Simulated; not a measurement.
# H4Cu4Tb3, r2SCAN: a self-consistent calculation at fixed positions

Program: an electronic-structure code (development build), plane waves with its own PAW datasets. The cell is a known structure type with other elements put in, at an estimated volume. It was generated, and needn't be a real material.

## Input

Lengths are in Å, energies in eV and positions fractional. Keys for the starting density, mixing and convergence are left out.

```yaml
crystal:
  lattice:
    - [0.0, 0.0, 3.803566]
    - [0.0, -6.021467, 0.0]
    - [6.313126, 3.010734, -1.901783]
  atoms:
    - { symbol: H, position: [0.215, 0.715, 0.43] }
    - { symbol: H, position: [0.785, 0.285, 0.57] }
    - { symbol: Cu, position: [0.331, 0.147, 0.662] }
    - { symbol: Cu, position: [0.669, 0.853, 0.338] }
    - { symbol: Cu, position: [0.331, 0.515, 0.662] }
    - { symbol: Cu, position: [0.669, 0.485, 0.338] }
    - { symbol: H, position: [0.5, 0.838, 0.0] }
    - { symbol: H, position: [0.5, 0.162, 0.0] }
    - { symbol: Tb, position: [0.123, 0.123, 0.246] }
    - { symbol: Tb, position: [0.877, 0.877, 0.754] }
    - { symbol: Tb, position: [0.0, 0.5, 0.0] }
kpoints:
  mp_grid: { grid: [5, 4, 3], shift: [0.5, 0.5, 0.5] }
magnetization:
  spin_polarized: false
scf:
  occupations: { method: fermi_dirac }
  lower_state_search: standard
hamiltonian:
  pseudopotentials: { kind: paw }
  xc: r2scan
basis:
  ecutwfc: 500
```

## Result

- Free energy: -56440.3006 eV per cell, -5130.9364 eV per atom (its zero depends on the PAW datasets)
- Energy extrapolated to zero smearing: -56440.0946 eV per cell
- Valence electrons: 137
- k-points at the start of the run: 30
- Spin: not polarised

Electrons near each atom are the smooth valence density's integral over a sphere (radii in Å: H 0.66, Cu 1.40, Tb 1.40). The spheres may overlap, only waves up to 11 Å⁻¹ are summed, and the values aren't ionic charges.

| Atom | Electrons |
|---|---|
| H 1 | 0.53 |
| H 2 | 0.53 |
| Cu 3 | 18.70 |
| Cu 4 | 18.70 |
| Cu 5 | 18.70 |
| Cu 6 | 18.70 |
| H 7 | 0.58 |
| H 8 | 0.58 |
| Tb 9 | 16.98 |
| Tb 10 | 16.98 |
| Tb 11 | 16.88 |

Long-wave Fourier components of the smooth valence density, as its integral over the cell times exp(-iG·r), in electrons:

| h k l | d, Å | Re | Im |
|---|---|---|---|
| 0 0 1 | 6.313 | -19.8 | 0.00 |
| 0 1 0 | 5.435 | -6.25 | 0.00 |
| 0 1 -1 | 5.435 | -6.25 | 0.00 |
| 1 0 0 | 3.642 | 0.20 | 0.00 |
| 1 0 -1 | 3.642 | 0.20 | 0.00 |
| 0 1 1 | 3.450 | -3.62 | 0.00 |
| 0 1 -2 | 3.450 | -3.62 | 0.00 |
| 1 1 -1 | 3.216 | 34.4 | 0.00 |
| 1 -1 0 | 3.216 | 34.4 | 0.00 |
| 0 0 2 | 3.157 | -36.6 | 0.00 |
| 0 2 -1 | 3.011 | -3.92 | 0.00 |
| 1 1 0 | 2.865 | -22.2 | 0.00 |
| 1 1 -2 | 2.865 | -22.2 | 0.00 |
| 1 -1 1 | 2.865 | -22.2 | 0.00 |

This state isn't known to be the ground state.
